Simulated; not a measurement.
# Cs3GaF6, r2SCAN: a self-consistent calculation at fixed positions

Program: an electronic-structure code (development build), plane waves with its own PAW datasets. The cell is strained, with displaced atoms. It was generated, and needn't be a real material.

## Input

Lengths are in Å, energies in eV and positions fractional. Keys for the starting density, mixing and convergence are left out.

```yaml
crystal:
  lattice:
    - [-0.001002, 4.77595, 4.774522]
    - [4.770982, 0.004173, 4.769346]
    - [4.777975, 4.777766, -0.002819]
  atoms:
    - { symbol: Cs, position: [0.736117, 0.762775, 0.765072] }
    - { symbol: Cs, position: [0.214422, 0.290488, 0.228296] }
    - { symbol: Cs, position: [0.996612, 0.023491, 0.989963] }
    - { symbol: Ga, position: [0.496444, 0.520522, 0.488583] }
    - { symbol: F, position: [0.282175, 0.673259, 0.728196] }
    - { symbol: F, position: [0.677581, 0.253266, 0.707067] }
    - { symbol: F, position: [0.695396, 0.361262, 0.290984] }
    - { symbol: F, position: [0.336958, 0.692631, 0.25351] }
    - { symbol: F, position: [0.67292, 0.695476, 0.302558] }
    - { symbol: F, position: [0.2966, 0.296583, 0.697602] }
kpoints:
  mp_grid: { grid: [3, 3, 3], shift: [0.0, 0.0, 0.0] }
magnetization:
  spin_polarized: false
scf:
  occupations: { method: tetrahedron }
  lower_state_search: "off"
hamiltonian:
  pseudopotentials: { kind: paw }
  xc: r2scan
basis:
  ecutwfc: 500
```

## Result

- Free energy: -25717.9570 eV per cell, -2571.7957 eV per atom (its zero depends on the PAW datasets)
- Valence electrons: 82
- k-points at the start of the run: 14
- Spin: not polarised

Electrons near each atom are the smooth valence density's integral over a sphere (radii in Å: Cs 1.40, Ga 1.40, F 0.96). The spheres may overlap, only waves up to 11 Å⁻¹ are summed, and the values aren't ionic charges.

| Atom | Electrons |
|---|---|
| Cs 1 | 6.66 |
| Cs 2 | 6.67 |
| Cs 3 | 6.72 |
| Ga 4 | 14.15 |
| F 5 | 6.74 |
| F 6 | 6.74 |
| F 7 | 6.84 |
| F 8 | 6.75 |
| F 9 | 6.85 |
| F 10 | 6.73 |

Long-wave Fourier components of the smooth valence density, as its integral over the cell times exp(-iG·r), in electrons:

| h k l | d, Å | Re | Im |
|---|---|---|---|
| 0 0 1 | 5.517 | -12.3 | -0.41 |
| 1 0 0 | 5.515 | -19.1 | -0.45 |
| 1 1 1 | 5.513 | -23.2 | -1.48 |
| 0 1 0 | 5.507 | -20.0 | 0.89 |
| 0 1 1 | 4.775 | 21.7 | 6.21 |
| 1 0 1 | 4.775 | 21.0 | 0.11 |
| 1 1 0 | 4.773 | 19.9 | -1.79 |
| 1 0 -1 | 3.379 | 12.1 | -3.72 |
| 1 1 2 | 3.378 | 14.2 | -0.16 |
| 2 1 1 | 3.377 | 16.7 | -2.60 |
| 0 1 -1 | 3.375 | 10.3 | -5.26 |
| 1 -1 0 | 3.374 | 15.2 | 5.78 |
| 1 2 1 | 3.373 | 16.4 | 0.98 |
| 0 1 2 | 2.881 | -2.53 | -2.71 |

This state isn't known to be the ground state.
